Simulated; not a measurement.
# Sn2Cd2S8Li4, BLYP: a self-consistent calculation at fixed positions

Program: an electronic-structure code (development build), plane waves with its own PAW datasets. The cell is strained, with displaced atoms. It was generated, and needn't be a real material.

## Input

Lengths are in Å, energies in eV and positions fractional. Keys for the starting density, mixing and convergence are left out.

```yaml
crystal:
  lattice:
    - [8.017826, -0.036649, -0.019144]
    - [-0.032102, 6.892959, -0.021459]
    - [-0.015614, -0.019982, 6.576615]
  atoms:
    - { symbol: Sn, position: [0.492507, 0.184852, 0.803893] }
    - { symbol: Sn, position: [0.996336, 0.847368, 0.304837] }
    - { symbol: Cd, position: [0.504154, 0.848724, 0.292713] }
    - { symbol: Cd, position: [0.025879, 0.16508, 0.812082] }
    - { symbol: S, position: [0.500566, 0.198951, 0.172408] }
    - { symbol: S, position: [0.990868, 0.810756, 0.649656] }
    - { symbol: S, position: [0.517936, 0.821643, 0.703025] }
    - { symbol: S, position: [0.003928, 0.142089, 0.189796] }
    - { symbol: S, position: [0.254799, 0.336631, 0.670782] }
    - { symbol: S, position: [0.230374, 0.665582, 0.175598] }
    - { symbol: S, position: [0.724895, 0.362094, 0.687863] }
    - { symbol: S, position: [0.772961, 0.679524, 0.193577] }
    - { symbol: Li, position: [0.261994, 0.32667, 0.283739] }
    - { symbol: Li, position: [0.259048, 0.668142, 0.790743] }
    - { symbol: Li, position: [0.754704, 0.326026, 0.32989] }
    - { symbol: Li, position: [0.735749, 0.668395, 0.784458] }
kpoints:
  mp_grid: { grid: [3, 3, 3], shift: [0.5, 0.5, 0.0] }
magnetization:
  spin_polarized: false
scf:
  occupations: { method: fermi_dirac }
  lower_state_search: "off"
hamiltonian:
  pseudopotentials: { kind: paw }
  xc: blyp
basis:
  ecutwfc: 420
```

## Result

- Free energy: -36707.1737 eV per cell, -2294.1984 eV per atom (its zero depends on the PAW datasets)
- Energy extrapolated to zero smearing: -36707.1737 eV per cell
- Valence electrons: 128
- k-points at the start of the run: 14
- Spin: not polarised

Electrons near each atom are the smooth valence density's integral over a sphere (radii in Å: Sn 1.40, Cd 1.40, S 1.32, Li 1.40). The spheres may overlap, only waves up to 11 Å⁻¹ are summed, and the values aren't ionic charges.

| Atom | Electrons |
|---|---|
| Sn 1 | 12.37 |
| Sn 2 | 12.78 |
| Cd 3 | 18.68 |
| Cd 4 | 18.74 |
| S 5 | 5.41 |
| S 6 | 5.44 |
| S 7 | 5.32 |
| S 8 | 5.57 |
| S 9 | 5.46 |
| S 10 | 5.36 |
| S 11 | 5.40 |
| S 12 | 5.48 |
| Li 13 | 2.92 |
| Li 14 | 2.80 |
| Li 15 | 2.76 |
| Li 16 | 3.23 |

Long-wave Fourier components of the smooth valence density, as the integral over the cell of the density times exp(-iG·r), in electrons:

| h k l | d, Å | Re | Im |
|---|---|---|---|
| 1 0 0 | 8.018 | -0.30 | -2.06 |
| 0 1 0 | 6.893 | 25.0 | -0.67 |
| 0 0 1 | 6.577 | 0.93 | -0.89 |
| 1 -1 0 | 5.251 | 6.86 | 5.44 |
| 1 1 0 | 5.203 | -2.89 | -7.76 |
| 1 0 -1 | 5.097 | -0.20 | -10.6 |
| 1 0 1 | 5.073 | 5.02 | 5.58 |
| 0 1 -1 | 4.773 | -35.0 | -8.65 |
| 0 1 1 | 4.744 | 36.6 | -18.6 |
| 1 -1 1 | 4.106 | 3.63 | 10.2 |
| 1 -1 -1 | 4.100 | 0.41 | -6.87 |
| 1 1 -1 | 4.096 | -1.47 | -6.26 |
| 1 1 1 | 4.065 | 4.44 | 2.22 |
| 2 0 0 | 4.009 | 41.7 | -5.61 |

This state isn't known to be the ground state.
